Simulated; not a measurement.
# Rb2Fe2S4, a composed functional: a self-consistent calculation at fixed positions

Program: an electronic-structure code (development build), plane waves with its own PAW datasets. The cell is a known structure type with other elements put in, at an estimated volume. It was generated, and needn't be a real material.

## Input

Lengths are in Å, energies in eV and positions fractional. Keys for the starting density, mixing and convergence are left out.

```yaml
crystal:
  lattice:
    - [0.0, 6.071131, 0.0]
    - [6.071131, 0.0, 0.0]
    - [3.035566, 3.035566, -5.980294]
  atoms:
    - { symbol: Rb, position: [0.0, 0.0, 0.0] }
    - { symbol: Rb, position: [0.75, 0.25, 0.5] }
    - { symbol: Fe, position: [0.5, 0.5, 0.0] }
    - { symbol: Fe, position: [0.25, 0.75, 0.5] }
    - { symbol: S, position: [0.375, 0.3854, 0.75] }
    - { symbol: S, position: [0.6146, 0.125, 0.25] }
    - { symbol: S, position: [0.875, 0.8646, 0.75] }
    - { symbol: S, position: [0.1354, 0.625, 0.25] }
kpoints:
  mp_grid: { grid: [2, 2, 2], shift: [0, 0, 0] }
magnetization:
  spin_polarized: false
scf:
  occupations: { method: fermi_dirac }
hamiltonian:
  pseudopotentials: { kind: paw }
  xc:
    exchange: hjs_pbesol
    correlation: pbesol
    exx: { coeff: 0.201, omega: 0.181 }
basis:
  ecutwfc: 420
```

## Result

The hybrid ran on the mesh above. Its free energy and density were then corrected to a 4×4×3 mesh, by adding the change that a PBEsol run showed between the two meshes.

- Free energy: -18920.4667 eV per cell, -2365.0583 eV per atom (its zero depends on the PAW datasets)
- Valence electrons: 74
- k-points at the start of the run: 4
- Spin: not polarised

Electrons near each atom are the smooth valence density's integral over a sphere (radii in Å: Rb 1.40, Fe 1.40, S 1.32). The spheres may overlap, only waves up to 11 Å⁻¹ are summed, and the values aren't ionic charges.

| Atom | Electrons |
|---|---|
| Rb 1 | 7.72 |
| Rb 2 | 7.72 |
| Fe 3 | 14.96 |
| Fe 4 | 14.96 |
| S 5 | 5.21 |
| S 6 | 5.21 |
| S 7 | 5.21 |
| S 8 | 5.21 |

Long-wave Fourier components of the smooth valence density, as its integral over the cell times exp(-iG·r), in electrons:

| h k l | d, Å | Re | Im |
|---|---|---|---|
| 0 1 0 | 5.414 | -7.72 | 7.72 |
| 0 1 1 | 5.414 | -7.72 | -7.72 |
| 1 0 0 | 5.414 | -7.72 | -7.72 |
| 1 0 1 | 5.414 | -7.72 | 7.72 |
| 1 1 0 | 3.487 | 34.3 | 13.2 |
| 1 -1 1 | 3.487 | 34.3 | 13.2 |
| 1 -1 -1 | 3.487 | 34.3 | -13.2 |
| 1 1 2 | 3.487 | 34.3 | -13.2 |
| 0 1 2 | 3.333 | -6.79 | 6.79 |
| 0 1 -1 | 3.333 | -6.79 | -6.79 |
| 1 0 2 | 3.333 | -6.79 | -6.79 |
| 1 0 -1 | 3.333 | -6.79 | 6.79 |
| 0 2 1 | 3.036 | 20.8 | 0.00 |
| 2 0 1 | 3.036 | 20.8 | 0.00 |

This state isn't known to be the ground state.
